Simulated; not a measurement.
# Fe2Nb4O10, PBE: a self-consistent calculation at fixed positions

Program: an electronic-structure code (development build), plane waves with its own PAW datasets. The cell is a known structure type with other elements put in, at an estimated volume. It was generated, and needn't be a real material.

## Input

Lengths are in Å, energies in eV and positions fractional. Keys for the starting density, mixing and convergence are left out.

```yaml
crystal:
  lattice:
    - [3.812633, 0.0, 0.0]
    - [1.906317, -4.979973, 0.0]
    - [0.0, 0.0, -10.245183]
  atoms:
    - { symbol: Fe, position: [0.1928, 0.6144, 0.75] }
    - { symbol: Fe, position: [0.8072, 0.3856, 0.25] }
    - { symbol: Nb, position: [0.1342, 0.7316, 0.4345] }
    - { symbol: Nb, position: [0.8658, 0.2684, 0.9345] }
    - { symbol: Nb, position: [0.8658, 0.2684, 0.5655] }
    - { symbol: Nb, position: [0.1342, 0.7316, 0.0655] }
    - { symbol: O, position: [0.7838, 0.4324, 0.75] }
    - { symbol: O, position: [0.2162, 0.5676, 0.25] }
    - { symbol: O, position: [0.0456, 0.9088, 0.8864] }
    - { symbol: O, position: [0.9544, 0.0912, 0.3864] }
    - { symbol: O, position: [0.9544, 0.0912, 0.1136] }
    - { symbol: O, position: [0.0456, 0.9088, 0.6136] }
    - { symbol: O, position: [0.3148, 0.3704, 0.9388] }
    - { symbol: O, position: [0.6852, 0.6296, 0.4388] }
    - { symbol: O, position: [0.6852, 0.6296, 0.0612] }
    - { symbol: O, position: [0.3148, 0.3704, 0.5612] }
kpoints:
  mp_grid: { grid: [5, 4, 2], shift: [0.0, 0.5, 0.5] }
magnetization:
  spin_polarized: false
scf:
  occupations: { method: fermi_dirac, width: 0.0149 }
  lower_state_search: "off"
hamiltonian:
  pseudopotentials: { kind: paw }
  xc: pbe
basis:
  ecutwfc: 420
```

## Result

- Free energy: -32848.5694 eV per cell, -2053.0356 eV per atom (its zero depends on the PAW datasets)
- Energy extrapolated to zero smearing: -32848.5607 eV per cell
- Valence electrons: 144
- k-points at the start of the run: 10
- Spin: not polarised

Electrons near each atom are the smooth valence density's integral over a sphere (radii in Å: Fe 1.40, Nb 1.40, O 0.95). The spheres may overlap, only waves up to 11 Å⁻¹ are summed, and the values aren't ionic charges.

| Atom | Electrons |
|---|---|
| Fe 1 | 15.70 |
| Fe 2 | 15.70 |
| Nb 3 | 12.17 |
| Nb 4 | 12.17 |
| Nb 5 | 12.17 |
| Nb 6 | 12.17 |
| O 7 | 5.73 |
| O 8 | 5.73 |
| O 9 | 5.80 |
| O 10 | 5.80 |
| O 11 | 5.80 |
| O 12 | 5.80 |
| O 13 | 5.83 |
| O 14 | 5.83 |
| O 15 | 5.83 |
| O 16 | 5.83 |

Long-wave Fourier components of the smooth valence density, as its integral over the cell times exp(-iG·r), in electrons:

| h k l | d, Å | Re | Im |
|---|---|---|---|
| 0 0 2 | 5.123 | 6.82 | 0.00 |
| 0 1 0 | 4.980 | -31.9 | 0.00 |
| 0 1 1 | 4.479 | -0.49 | 0.00 |
| 0 1 -1 | 4.479 | 0.49 | 0.00 |
| 0 1 2 | 3.571 | 17.9 | 0.00 |
| 0 1 -2 | 3.571 | 17.9 | 0.00 |
| 1 0 0 | 3.561 | 42.8 | 0.00 |
| 1 1 0 | 3.561 | 42.8 | 0.00 |
| 1 0 1 | 3.363 | 14.5 | 0.00 |
| 1 0 -1 | 3.363 | -14.5 | 0.00 |
| 1 1 1 | 3.363 | -14.5 | 0.00 |
| 1 1 -1 | 3.363 | 14.5 | 0.00 |
| 1 0 2 | 2.924 | -0.55 | 0.00 |
| 1 0 -2 | 2.924 | -0.55 | 0.00 |

This state isn't known to be the ground state.
